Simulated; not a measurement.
# Li2Mn4O8, r2SCAN: a self-consistent calculation at fixed positions

Program: an electronic-structure code (development build), plane waves with its own PAW datasets. The cell matches entry 1514033 of the Crystallography Open Database, at 0.998 times its volume per atom.

## Input

Lengths are in Å, energies in eV and positions fractional. Keys for the starting density, mixing and convergence are left out.

```yaml
crystal:
  lattice:
    - [0.0, 4.12003592, 4.12003592]
    - [4.12003592, 0.0, 4.12003592]
    - [4.12003592, 4.12003592, 0.0]
  atoms:
    - { symbol: Li, position: [0.125, 0.125, 0.125] }
    - { symbol: Li, position: [0.875, 0.875, 0.875] }
    - { symbol: Mn, position: [0.5, 0.5, 0.5] }
    - { symbol: Mn, position: [0.0, 0.5, 0.5] }
    - { symbol: Mn, position: [0.5, 0.5, 0.0] }
    - { symbol: Mn, position: [0.5, 0.0, 0.5] }
    - { symbol: O, position: [0.2629, 0.2629, 0.2629] }
    - { symbol: O, position: [0.2887, 0.7371, 0.7371] }
    - { symbol: O, position: [0.2629, 0.2629, 0.7113] }
    - { symbol: O, position: [0.7371, 0.2887, 0.7371] }
    - { symbol: O, position: [0.7113, 0.2629, 0.2629] }
    - { symbol: O, position: [0.7371, 0.7371, 0.7371] }
    - { symbol: O, position: [0.2629, 0.7113, 0.2629] }
    - { symbol: O, position: [0.7371, 0.7371, 0.2887] }
kpoints:
  mp_grid: { grid: [4, 4, 4], shift: [0.0, 0.0, 0.0] }
magnetization:
  spin_polarized: false
scf:
  occupations: { method: gaussian, width: 0.1232 }
  lower_state_search: "off"
hamiltonian:
  pseudopotentials: { kind: paw }
  xc: r2scan
basis:
  ecutwfc: 500
```

## Result

- Free energy: -20576.0922 eV per cell, -1469.7209 eV per atom (its zero depends on the PAW datasets)
- Energy extrapolated to zero smearing: -20575.9740 eV per cell
- Valence electrons: 114
- k-points at the start of the run: 8
- Spin: not polarised

Electrons near each atom are the smooth valence density's integral over a sphere (radii in Å: Li 1.40, Mn 1.40, O 0.95). The spheres may overlap, only waves up to 11 Å⁻¹ are summed, and the values aren't ionic charges.

| Atom | Electrons |
|---|---|
| Li 1 | 3.51 |
| Li 2 | 3.51 |
| Mn 3 | 15.42 |
| Mn 4 | 15.42 |
| Mn 5 | 15.42 |
| Mn 6 | 15.42 |
| O 7 | 5.71 |
| O 8 | 5.71 |
| O 9 | 5.71 |
| O 10 | 5.71 |
| O 11 | 5.71 |
| O 12 | 5.71 |
| O 13 | 5.71 |
| O 14 | 5.71 |

Long-wave Fourier components of the smooth valence density, as its integral over the cell times exp(-iG·r), in electrons:

| h k l | d, Å | Re | Im |
|---|---|---|---|
| 0 0 1 | 4.757 | -27.0 | 0.00 |
| 0 1 0 | 4.757 | -27.0 | 0.00 |
| 1 0 0 | 4.757 | -27.0 | 0.00 |
| 1 1 1 | 4.757 | 27.0 | 0.00 |
| 0 1 -1 | 2.913 | 4.63 | 0.00 |
| 1 0 -1 | 2.913 | 4.63 | 0.00 |
| 1 1 2 | 2.913 | -4.63 | 0.00 |
| 1 2 1 | 2.913 | -4.63 | 0.00 |
| 1 -1 0 | 2.913 | 4.63 | 0.00 |
| 2 1 1 | 2.913 | -4.63 | 0.00 |
| 0 1 2 | 2.485 | -19.2 | 0.00 |
| 0 2 1 | 2.485 | -19.2 | 0.00 |
| 1 0 2 | 2.485 | -19.2 | 0.00 |
| 1 1 -1 | 2.485 | 19.2 | 0.00 |

This state isn't known to be the ground state.
